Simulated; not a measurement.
# Na4I4O12, a composed functional: a self-consistent calculation at fixed positions

Program: an electronic-structure code (development build), plane waves with its own PAW datasets. The cell is strained, with displaced atoms. It was generated, and needn't be a real material.

## Input

Lengths are in Å, energies in eV and positions fractional. Keys for the starting density, mixing and convergence are left out.

```yaml
crystal:
  lattice:
    - [8.934229, 0.105278, 0.064526]
    - [-1.530991, 5.541281, -0.032347]
    - [0.046105, -0.06795, 7.471092]
  atoms:
    - { symbol: Na, position: [0.457717, 0.993366, 0.806451] }
    - { symbol: Na, position: [0.977793, 0.008927, 0.80225] }
    - { symbol: Na, position: [0.450372, 0.021708, 0.303452] }
    - { symbol: Na, position: [0.978524, 0.013242, 0.320836] }
    - { symbol: I, position: [0.29899, 0.307039, 0.042091] }
    - { symbol: I, position: [0.803729, 0.32009, 0.05895] }
    - { symbol: I, position: [0.313426, 0.414147, 0.547303] }
    - { symbol: I, position: [0.800423, 0.393104, 0.566181] }
    - { symbol: O, position: [0.480057, 0.287253, 0.048973] }
    - { symbol: O, position: [0.976039, 0.28705, 0.024576] }
    - { symbol: O, position: [0.477443, 0.245501, 0.561192] }
    - { symbol: O, position: [0.957342, 0.236889, 0.528924] }
    - { symbol: O, position: [0.389805, 0.637059, 0.344681] }
    - { symbol: O, position: [0.88065, 0.613744, 0.374786] }
    - { symbol: O, position: [0.212622, 0.1265, 0.849747] }
    - { symbol: O, position: [0.727352, 0.083519, 0.865051] }
    - { symbol: O, position: [0.206893, 0.081494, 0.238174] }
    - { symbol: O, position: [0.743415, 0.09727, 0.235095] }
    - { symbol: O, position: [0.397926, 0.598463, 0.745654] }
    - { symbol: O, position: [0.903633, 0.575304, 0.749246] }
kpoints:
  mp_grid: { grid: [2, 3, 3], shift: [0.0, 0.0, 0.0] }
magnetization:
  spin_polarized: false
scf:
  occupations: { method: fermi_dirac, width: 0.0766 }
  lower_state_search: "off"
hamiltonian:
  pseudopotentials: { kind: paw }
  xc: { exchange: r2scan, correlation: pbe }
basis:
  ecutwfc: 500
```

## Result

- Free energy: -42870.7694 eV per cell, -2143.5385 eV per atom (its zero depends on the PAW datasets)
- Energy extrapolated to zero smearing: -42870.7694 eV per cell
- Valence electrons: 176
- k-points at the start of the run: 10
- Spin: not polarised

Electrons near each atom are the smooth valence density's integral over a sphere (radii in Å: Na 1.40, I 1.40, O 0.95). The spheres may overlap, only waves up to 11 Å⁻¹ are summed, and the values aren't ionic charges.

| Atom | Electrons |
|---|---|
| Na 1 | 8.37 |
| Na 2 | 8.47 |
| Na 3 | 8.44 |
| Na 4 | 8.67 |
| I 5 | 16.22 |
| I 6 | 16.38 |
| I 7 | 15.33 |
| I 8 | 15.64 |
| O 9 | 5.97 |
| O 10 | 6.04 |
| O 11 | 5.65 |
| O 12 | 5.76 |
| O 13 | 5.59 |
| O 14 | 5.65 |
| O 15 | 5.80 |
| O 16 | 5.65 |
| O 17 | 5.65 |
| O 18 | 5.75 |
| O 19 | 5.71 |
| O 20 | 5.75 |

Long-wave Fourier components of the smooth valence density, as its integral over the cell times exp(-iG·r), in electrons:

| h k l | d, Å | Re | Im |
|---|---|---|---|
| 1 0 0 | 8.639 | 1.50 | -0.78 |
| 0 0 1 | 7.470 | 0.42 | 2.11 |
| 1 0 1 | 5.678 | -0.14 | -1.40 |
| 1 0 -1 | 5.624 | 0.81 | -0.57 |
| 0 1 0 | 5.559 | -2.93 | -64.4 |
| 1 -1 0 | 5.334 | 0.21 | 0.37 |
| 0 1 -1 | 4.488 | 20.7 | -8.51 |
| 0 1 1 | 4.432 | 14.3 | -26.2 |
| 1 -1 1 | 4.379 | -0.73 | 0.47 |
| 2 0 0 | 4.320 | -6.69 | 64.0 |
| 1 -1 -1 | 4.303 | 1.31 | 1.06 |
| 1 1 0 | 4.212 | 3.78 | -4.59 |
| 2 -1 0 | 3.930 | 13.9 | -48.1 |
| 2 0 1 | 3.755 | -11.7 | -6.77 |

This state isn't known to be the ground state.
